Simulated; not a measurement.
# Tl2Se4Al2, r2SCAN: a self-consistent calculation at fixed positions

Program: an electronic-structure code (development build), plane waves with its own PAW datasets. The cell is strained, with displaced atoms. It was generated, and needn't be a real material.

## Input

Lengths are in Å, energies in eV and positions fractional. Keys for the starting density, mixing and convergence are left out.

```yaml
crystal:
  lattice:
    - [0.088902, -0.21249, 6.245421]
    - [4.299642, -4.188793, 3.316435]
    - [4.039831, 4.017883, -3.202149]
  atoms:
    - { symbol: Tl, position: [0.263366, 0.995191, 0.997993] }
    - { symbol: Tl, position: [0.748408, 0.995118, 0.007118] }
    - { symbol: Se, position: [0.677246, 0.498213, 0.84237] }
    - { symbol: Se, position: [0.164232, 0.165459, 0.486889] }
    - { symbol: Se, position: [0.32201, 0.506399, 0.161296] }
    - { symbol: Se, position: [0.833236, 0.830255, 0.494452] }
    - { symbol: Al, position: [0.744562, 0.499745, 0.489326] }
    - { symbol: Al, position: [0.25558, 0.497205, 0.49852] }
kpoints:
  mp_grid: { grid: [4, 3, 3], shift: [0.0, 0.5, 0.5] }
magnetization:
  spin_polarized: false
scf:
  occupations: { method: gaussian, width: 0.0898 }
  lower_state_search: "off"
hamiltonian:
  pseudopotentials: { kind: paw }
  xc: r2scan
basis:
  ecutwfc: 500
```

## Result

- Free energy: -45917.0792 eV per cell, -5739.6349 eV per atom (its zero depends on the PAW datasets)
- Energy extrapolated to zero smearing: -45917.0792 eV per cell
- Valence electrons: 96
- k-points at the start of the run: 19
- Spin: not polarised

Electrons near each atom are the smooth valence density's integral over a sphere (radii in Å: Tl 1.40, Se 1.40, Al 1.40). The spheres may overlap, only waves up to 11 Å⁻¹ are summed, and the values aren't ionic charges.

| Atom | Electrons |
|---|---|
| Tl 1 | 11.17 |
| Tl 2 | 11.18 |
| Se 3 | 15.05 |
| Se 4 | 15.06 |
| Se 5 | 15.10 |
| Se 6 | 15.07 |
| Al 7 | 2.05 |
| Al 8 | 2.06 |

Long-wave Fourier components of the smooth valence density, as the integral over the cell of the density times exp(-iG·r), in electrons:

| h k l | d, Å | Re | Im |
|---|---|---|---|
| 0 1 0 | 5.881 | 3.23 | 1.22 |
| 0 0 1 | 5.648 | 4.48 | -2.30 |
| 1 1 -1 | 5.080 | -0.97 | -0.55 |
| 1 1 0 | 5.054 | -1.85 | -0.46 |
| 1 0 -1 | 4.930 | -0.54 | 0.92 |
| 1 0 0 | 4.758 | 0.80 | 0.12 |
| 0 1 1 | 4.166 | -6.23 | -0.24 |
| 0 1 -1 | 3.988 | -6.52 | 1.31 |
| 1 2 0 | 3.298 | -35.3 | -0.54 |
| 1 2 -1 | 3.258 | 32.9 | -0.77 |
| 1 0 -2 | 3.150 | 31.5 | -0.57 |
| 1 1 -2 | 3.146 | -36.2 | 0.88 |
| 1 -1 -1 | 3.141 | -35.8 | 1.16 |
| 1 1 1 | 3.127 | 32.8 | 0.33 |

This state isn't known to be the ground state.
